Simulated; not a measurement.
# Si4S4Hf4, revPBE: a self-consistent calculation at fixed positions

Program: an electronic-structure code (development build), plane waves with its own PAW datasets. The cell is a known structure type with other elements put in, at an estimated volume, with no exact symmetry. It was generated, and needn't be a real material.

## Input

Lengths are in Å, energies in eV and positions fractional. Keys for the starting density, mixing and convergence are left out.

```yaml
crystal:
  lattice:
    - [6.85110234, -0.04169516, -0.04916516]
    - [-0.02084807, 3.55528243, -0.0233361]
    - [3.36968266, -0.07388349, 7.79059647]
  atoms:
    - { symbol: Si, position: [0.998734, 0.992131, 0.005185] }
    - { symbol: Si, position: [0.500376, 0.006274, 0.999363] }
    - { symbol: Si, position: [0.251528, 0.500472, 0.003163] }
    - { symbol: Si, position: [0.753279, 0.486026, 0.996542] }
    - { symbol: S, position: [0.191467, 0.510493, 0.615679] }
    - { symbol: S, position: [0.697116, 0.495078, 0.616689] }
    - { symbol: S, position: [0.054363, 0.010054, 0.389398] }
    - { symbol: S, position: [0.553265, 0.009804, 0.37628] }
    - { symbol: Hf, position: [0.362328, 0.501536, 0.274135] }
    - { symbol: Hf, position: [0.859092, 0.48881, 0.27132] }
    - { symbol: Hf, position: [0.379221, 0.988512, 0.732004] }
    - { symbol: Hf, position: [0.88275, 0.996804, 0.73666] }
kpoints:
  mp_grid: { grid: [3, 5, 3], shift: [0.5, 0.0, 0.0] }
magnetization:
  spin_polarized: false
scf:
  occupations: { method: fermi_dirac }
  lower_state_search: "off"
hamiltonian:
  pseudopotentials: { kind: paw }
  xc: revpbe
basis:
  ecutwfc: 420
```

## Result

- Free energy: -69103.5969 eV per cell, -5758.6331 eV per atom (its zero depends on the PAW datasets)
- Energy extrapolated to zero smearing: -69103.5681 eV per cell
- Valence electrons: 144
- k-points at the start of the run: 23
- Spin: not polarised

Electrons near each atom are the smooth valence density's integral over a sphere (radii in Å: Si 1.40, S 1.32, Hf 1.40). The spheres may overlap, only waves up to 11 Å⁻¹ are summed, and the values aren't ionic charges.

| Atom | Electrons |
|---|---|
| Si 1 | 3.82 |
| Si 2 | 3.81 |
| Si 3 | 3.80 |
| Si 4 | 3.83 |
| S 5 | 5.59 |
| S 6 | 5.55 |
| S 7 | 5.55 |
| S 8 | 5.60 |
| Hf 9 | 24.18 |
| Hf 10 | 24.14 |
| Hf 11 | 24.12 |
| Hf 12 | 24.19 |

Long-wave Fourier components of the smooth valence density, as the integral over the cell of the density times exp(-iG·r), in electrons:

| h k l | d, Å | Re | Im |
|---|---|---|---|
| 0 0 1 | 7.814 | -14.0 | 0.12 |
| 1 0 0 | 6.308 | 0.19 | -0.01 |
| 1 0 1 | 6.241 | 0.98 | 1.90 |
| 1 0 -1 | 4.176 | -0.10 | -0.11 |
| 1 0 2 | 4.118 | -0.16 | -0.55 |
| 0 0 2 | 3.907 | -68.8 | 3.36 |
| 0 1 0 | 3.555 | -0.01 | 0.17 |
| 0 1 -1 | 3.252 | 4.77 | -64.5 |
| 0 1 1 | 3.219 | -1.46 | 64.2 |
| 2 0 0 | 3.154 | -3.64 | 64.0 |
| 2 0 2 | 3.120 | 0.40 | -62.9 |
| 1 -1 1 | 3.111 | 0.73 | 0.42 |
| 1 -1 0 | 3.104 | -1.62 | 0.88 |
| 1 1 0 | 3.089 | 2.63 | -1.85 |

This state isn't known to be the ground state.
